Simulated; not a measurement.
# Cu3NbSe4, r2SCAN +U: a self-consistent calculation at fixed positions

Program: an electronic-structure code (development build), plane waves with its own PAW datasets. The cell is a known structure type with other elements put in, then strained and with its atoms displaced. It was generated, and needn't be a real material.

## Input

Lengths are in Å, energies in eV and positions fractional. Keys for the starting density, mixing and convergence are left out.

```yaml
crystal:
  lattice:
    - [5.683281, 0.15005, -0.164552]
    - [0.15005, 5.610622, -0.024079]
    - [-0.164552, -0.024079, 5.380984]
  atoms:
    - { symbol: Cu, position: [0.020541, 0.450957, 0.571109] }
    - { symbol: Cu, position: [0.492516, 0.969905, 0.478665] }
    - { symbol: Cu, position: [0.458199, 0.492615, 0.004585] }
    - { symbol: Nb, position: [0.469849, 0.520224, 0.481965] }
    - { symbol: Se, position: [0.280858, 0.254409, 0.252858] }
    - { symbol: Se, position: [0.272466, 0.813733, 0.74828] }
    - { symbol: Se, position: [0.74992, 0.696492, 0.274114] }
    - { symbol: Se, position: [0.771532, 0.255976, 0.756264] }
kpoints:
  mp_grid: { grid: [3, 3, 4], shift: [0.5, 0.5, 0.0] }
magnetization:
  spin_polarized: true
scf:
  occupations: { method: methfessel_paxton, width: 0.2048 }
hamiltonian:
  pseudopotentials: { kind: paw }
  xc: r2scan
  hubbard:
    projectors: all-electron-ortho-atomic
    sites: [{ species: Cu, l: d, u_eff: 1.85 }]
basis:
  ecutwfc: 500
```

## Result

- Free energy: -46371.3700 eV per cell, -5796.4213 eV per atom (its zero depends on the PAW datasets)
- Energy extrapolated to zero smearing: -46371.3700 eV per cell
- Valence electrons: 134
- k-points at the start of the run: 19
- Spin: collinear, with every site's spin moment under 0.01 μB

Electrons near each atom are the smooth valence density's integral over a sphere (radii in Å: Cu 1.40, Nb 1.40, Se 1.40). The spheres may overlap, only waves up to 11 Å⁻¹ are summed, and the values aren't ionic charges.

| Atom | Electrons |
|---|---|
| Cu 1 | 18.81 |
| Cu 2 | 19.03 |
| Cu 3 | 18.88 |
| Nb 4 | 11.96 |
| Se 5 | 15.60 |
| Se 6 | 15.28 |
| Se 7 | 15.36 |
| Se 8 | 15.26 |

Long-wave Fourier components of the smooth valence density, as the integral over the cell of the density times exp(-iG·r), in electrons:

| h k l | d, Å | Re | Im |
|---|---|---|---|
| 1 0 0 | 5.670 | -30.1 | -9.23 |
| 0 1 0 | 5.605 | -27.3 | -3.36 |
| 0 0 1 | 5.374 | -27.6 | 3.70 |
| 1 1 0 | 4.095 | -8.40 | -11.4 |
| 1 0 -1 | 4.021 | -5.95 | -13.9 |
| 0 1 -1 | 3.891 | -11.6 | -4.19 |
| 1 -1 0 | 3.885 | -7.00 | 7.05 |
| 0 1 1 | 3.866 | -6.14 | -1.04 |
| 1 0 1 | 3.790 | -4.96 | 11.7 |
| 1 1 -1 | 3.334 | 29.8 | -27.0 |
| 1 -1 -1 | 3.204 | 38.5 | 43.0 |
| 1 1 1 | 3.185 | 44.3 | 47.2 |
| 1 -1 1 | 3.096 | 26.5 | -54.3 |
| 2 0 0 | 2.835 | 5.75 | 16.9 |

This state isn't known to be the ground state.
